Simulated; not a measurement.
# Zn12S11C, PBE: a self-consistent calculation at fixed positions

Program: an electronic-structure code (development build), plane waves with its own PAW datasets. The cell is a crystal's, with a point defect. It was generated, and needn't be a real material.

## Input

Lengths are in Å, energies in eV and positions fractional. Keys for the starting density, mixing and convergence are left out.

```yaml
crystal:
  lattice:
    - [0.0, 5.44097844, 5.44097844]
    - [5.44097844, 0.0, 5.44097844]
    - [8.16146766, 8.16146766, 0.0]
  atoms:
    - { symbol: Zn, position: [0.0, 0.0, 0.0] }
    - { symbol: Zn, position: [0.0, 0.0, 0.333333333] }
    - { symbol: Zn, position: [0.0, 0.0, 0.666666667] }
    - { symbol: Zn, position: [0.0, 0.5, 0.0] }
    - { symbol: Zn, position: [0.0, 0.5, 0.333333333] }
    - { symbol: Zn, position: [0.998918875, 0.500360375, 0.666906917] }
    - { symbol: Zn, position: [0.5, 0.0, 0.0] }
    - { symbol: Zn, position: [0.5, 0.0, 0.333333333] }
    - { symbol: Zn, position: [0.500360375, 0.998918875, 0.666906917] }
    - { symbol: Zn, position: [0.500360375, 0.500360375, 0.99927925] }
    - { symbol: Zn, position: [0.5, 0.5, 0.333333333] }
    - { symbol: Zn, position: [0.500360375, 0.500360375, 0.666906917] }
    - { symbol: S, position: [0.125, 0.125, 0.083333333] }
    - { symbol: S, position: [0.125, 0.125, 0.416666667] }
    - { symbol: S, position: [0.125, 0.125, 0.75] }
    - { symbol: S, position: [0.125, 0.625, 0.083333333] }
    - { symbol: S, position: [0.125, 0.625, 0.416666667] }
    - { symbol: S, position: [0.125, 0.625, 0.75] }
    - { symbol: S, position: [0.625, 0.125, 0.083333333] }
    - { symbol: S, position: [0.625, 0.125, 0.416666667] }
    - { symbol: S, position: [0.625, 0.125, 0.75] }
    - { symbol: S, position: [0.625, 0.625, 0.083333333] }
    - { symbol: S, position: [0.625, 0.625, 0.416666667] }
    - { symbol: C, position: [0.625, 0.625, 0.75] }
kpoints:
  mp_grid: { grid: [3, 3, 2], shift: [0.5, 0.5, 0.5] }
magnetization:
  spin_polarized: true
  initial_magnetization: 1.0
scf:
  occupations: { method: gaussian, width: 0.0418 }
hamiltonian:
  pseudopotentials: { kind: paw }
  xc: pbe
basis:
  ecutwfc: 420
total_charge: -1
```

## Result

- Free energy: -50008.4810 eV per cell, -2083.6867 eV per atom (its zero depends on the PAW datasets)
- Energy extrapolated to zero smearing: -50008.4781 eV per cell
- Valence electrons: 215
- k-points at the start of the run: 6
- Spin: collinear

Electrons near each atom are the smooth valence density's integral over a sphere (radii in Å: Zn 1.40, S 1.32, C 1.06). The spheres may overlap, only waves up to 11 Å⁻¹ are summed, and the values aren't ionic charges. The spin moments are the program's own, from other spheres that don't overlap.

| Atom | Electrons | Spin moment, μB |
|---|---|---|
| Zn 1 | 11.40 | 0.00 |
| Zn 2 | 11.40 | 0.00 |
| Zn 3 | 11.40 | 0.00 |
| Zn 4 | 11.40 | 0.00 |
| Zn 5 | 11.40 | 0.00 |
| Zn 6 | 11.32 | -0.02 |
| Zn 7 | 11.40 | 0.00 |
| Zn 8 | 11.40 | 0.00 |
| Zn 9 | 11.32 | -0.02 |
| Zn 10 | 11.34 | 0.00 |
| Zn 11 | 11.41 | 0.00 |
| Zn 12 | 11.31 | -0.03 |
| S 13 | 5.45 | 0.00 |
| S 14 | 5.45 | 0.00 |
| S 15 | 5.44 | -0.03 |
| S 16 | 5.45 | 0.00 |
| S 17 | 5.45 | 0.00 |
| S 18 | 5.44 | -0.03 |
| S 19 | 5.45 | 0.00 |
| S 20 | 5.45 | 0.00 |
| S 21 | 5.44 | -0.03 |
| S 22 | 5.45 | 0.00 |
| S 23 | 5.45 | -0.01 |
| C 24 | 3.31 | -0.52 |

Long-wave Fourier components of the smooth valence density, as its integral over the cell times exp(-iG·r), in electrons:

| h k l | d, Å | Re | Im |
|---|---|---|---|
| 0 0 1 | 9.424 | 0.06 | -1.49 |
| 1 1 1 | 6.664 | -1.16 | 0.06 |
| 1 0 0 | 6.283 | 0.82 | -0.69 |
| 0 1 0 | 6.283 | 0.82 | -0.69 |
| 0 1 1 | 6.283 | 0.76 | 0.80 |
| 1 0 1 | 6.283 | 0.76 | 0.80 |
| 1 1 0 | 5.441 | 0.01 | 0.91 |
| 1 1 2 | 5.441 | -0.07 | -0.95 |
| 0 0 2 | 4.712 | 0.82 | 0.12 |
| 1 0 -1 | 4.571 | -0.59 | -0.63 |
| 0 1 2 | 4.571 | -0.52 | 0.49 |
| 0 1 -1 | 4.571 | -0.59 | -0.63 |
| 1 0 2 | 4.571 | -0.52 | 0.49 |
| 1 1 -1 | 3.847 | 0.57 | -0.03 |

This state isn't known to be the ground state.
